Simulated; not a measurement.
# Nb2S2C, PBEsol +U with spin-orbit coupling: a self-consistent calculation at fixed positions

Program: an electronic-structure code (development build), plane waves with its own PAW datasets. The cell is strained, with displaced atoms. It was generated, and needn't be a real material.

## Input

Lengths are in Å, energies in eV and positions fractional. Keys for the starting density, mixing and convergence are left out.

```yaml
crystal:
  lattice:
    - [1.741938, 2.921802, 0.024052]
    - [-1.693133, 2.893625, 0.010411]
    - [0.019099, -1.886889, 8.746822]
  atoms:
    - { symbol: Nb, position: [0.39888, 0.340192, 0.129837], spin: 1, spin_axis: [0.00213, -0.21087, 0.97751] }
    - { symbol: Nb, position: [0.616748, 0.647771, 0.878813], spin: 1, spin_axis: [0.00213, -0.21087, 0.97751] }
    - { symbol: S, position: [0.248163, 0.240164, 0.695079] }
    - { symbol: S, position: [0.76128, 0.788112, 0.314196] }
    - { symbol: C, position: [0.957954, 0.016349, 0.98951] }
kpoints:
  mp_grid: { grid: [6, 6, 2], shift: [0.5, 0.5, 0.5] }
magnetization:
  noncollinear: true
  spin_orbit: true
scf:
  occupations: { method: methfessel_paxton, width: 0.0408 }
hamiltonian:
  pseudopotentials: { kind: paw_fr }
  xc: pbesol
  hubbard:
    projectors: all-electron-ortho-atomic
    sites: [{ species: Nb, l: d, u_eff: 1.72 }]
basis:
  ecutwfc: 420
```

## Result

- Free energy: -11009.3792 eV per cell, -2201.8758 eV per atom (its zero depends on the PAW datasets)
- Energy extrapolated to zero smearing: -11009.3792 eV per cell
- Valence electrons: 42
- k-points at the start of the run: 72
- Spin: spinor wavefunctions, with every site's spin moment under 0.01 μB

Electrons near each atom are the smooth valence density's integral over a sphere (radii in Å: Nb 1.40, S 1.32, C 1.06). The spheres may overlap, only waves up to 11 Å⁻¹ are summed, and the values aren't ionic charges.

| Atom | Electrons |
|---|---|
| Nb 1 | 11.48 |
| Nb 2 | 11.63 |
| S 3 | 5.33 |
| S 4 | 5.33 |
| C 5 | 3.98 |

Eigenvalues of the Hubbard occupation matrices (spin and orbital together):

- Nb 1 4d: 0.34 0.34 0.38 0.38 0.40 0.40 0.42 0.42 0.46 0.46
- Nb 2 4d: 0.34 0.35 0.36 0.36 0.39 0.39 0.44 0.44 0.45 0.45

Long-wave Fourier components of the smooth valence density, as its integral over the cell times exp(-iG·r), in electrons:

| h k l | d, Å | Re | Im |
|---|---|---|---|
| 0 0 1 | 8.758 | 16.4 | -0.09 |
| 0 0 2 | 4.379 | -2.89 | 0.75 |
| 1 0 0 | 2.964 | -7.83 | 1.15 |
| 0 0 3 | 2.919 | -2.58 | 0.83 |
| 0 1 0 | 2.918 | -4.33 | -0.58 |
| 1 0 -1 | 2.897 | -3.70 | 0.51 |
| 1 1 -1 | 2.886 | -6.69 | -0.02 |
| 0 1 -1 | 2.866 | -0.07 | 0.08 |
| 1 1 0 | 2.846 | -3.43 | 0.91 |
| 1 0 1 | 2.726 | -5.91 | 1.42 |
| 0 1 1 | 2.680 | -5.84 | -0.64 |
| 1 1 -2 | 2.647 | -5.97 | -0.65 |
| 1 0 -2 | 2.577 | 11.4 | 0.38 |
| 0 1 -2 | 2.564 | 13.1 | 0.35 |

This state isn't known to be the ground state.
